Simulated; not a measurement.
# Bi2Ag2K4Br, r2SCAN: a self-consistent calculation at fixed positions

Program: an electronic-structure code (development build), plane waves with its own PAW datasets. The cell is a crystal's, with a point defect. It was generated, and needn't be a real material.

## Input

Lengths are in Å, energies in eV and positions fractional. Keys for the starting density, mixing and convergence are left out.

```yaml
crystal:
  lattice:
    - [5.558114, 4.386898, 0.058141]
    - [5.518918, -4.337506, -0.035827]
    - [-0.013376, -0.070981, -6.574707]
  atoms:
    - { symbol: Bi, position: [0.234967, 0.773554, 0.71353] }
    - { symbol: Bi, position: [0.760433, 0.235831, 0.250067] }
    - { symbol: Ag, position: [0.495738, 0.508671, 0.992206] }
    - { symbol: Ag, position: [0.507684, 0.497049, 0.506665] }
    - { symbol: K, position: [0.673394, 0.968311, 0.737879] }
    - { symbol: K, position: [0.325833, 0.040953, 0.242353] }
    - { symbol: K, position: [0.981573, 0.673623, 0.302854] }
    - { symbol: K, position: [0.999412, 0.303516, 0.753711] }
    - { symbol: Br, position: [0.030005, 0.887817, 0.932458] }
kpoints:
  mp_grid: { grid: [3, 3, 3], shift: [0.0, 0.5, 0.0] }
magnetization:
  spin_polarized: false
scf:
  occupations: { method: fermi_dirac, width: 0.079 }
  lower_state_search: "off"
hamiltonian:
  pseudopotentials: { kind: paw }
  xc: r2scan
total_charge: -2
basis:
  ecutwfc: 500
```

## Result

- Free energy: -48976.6464 eV per cell, -5441.8496 eV per atom (its zero depends on the PAW datasets)
- Energy extrapolated to zero smearing: -48976.5823 eV per cell
- Valence electrons: 113
- k-points at the start of the run: 14
- Spin: not polarised

Electrons near each atom are the smooth valence density's integral over a sphere (radii in Å: Bi 1.40, Ag 1.40, K 1.40, Br 1.40). The spheres may overlap, only waves up to 11 Å⁻¹ are summed, and the values aren't ionic charges.

| Atom | Electrons |
|---|---|
| Bi 1 | 13.46 |
| Bi 2 | 12.99 |
| Ag 3 | 18.02 |
| Ag 4 | 18.06 |
| K 5 | 7.91 |
| K 6 | 7.86 |
| K 7 | 7.89 |
| K 8 | 7.87 |
| Br 9 | 6.83 |

Long-wave Fourier components of the smooth valence density, as its integral over the cell times exp(-iG·r), in electrons:

| h k l | d, Å | Re | Im |
|---|---|---|---|
| 1 0 0 | 6.883 | -18.9 | 0.32 |
| 0 1 0 | 6.824 | -18.5 | 3.37 |
| 0 0 1 | 6.574 | -0.26 | 3.88 |
| 1 1 0 | 5.538 | 47.0 | 0.70 |
| 1 0 -1 | 4.801 | -9.48 | -1.53 |
| 0 1 1 | 4.769 | -10.9 | 0.60 |
| 1 0 1 | 4.708 | 13.6 | 0.65 |
| 0 1 -1 | 4.700 | 18.3 | -2.33 |
| 1 -1 0 | 4.361 | 4.88 | -4.19 |
| 1 1 -1 | 4.244 | 0.96 | -4.38 |
| 1 1 1 | 4.227 | 3.62 | 3.93 |
| 1 -1 -1 | 3.671 | 22.0 | -1.13 |
| 1 -1 1 | 3.599 | -11.7 | 3.64 |
| 2 0 0 | 3.441 | 17.6 | -1.05 |

This state isn't known to be the ground state.
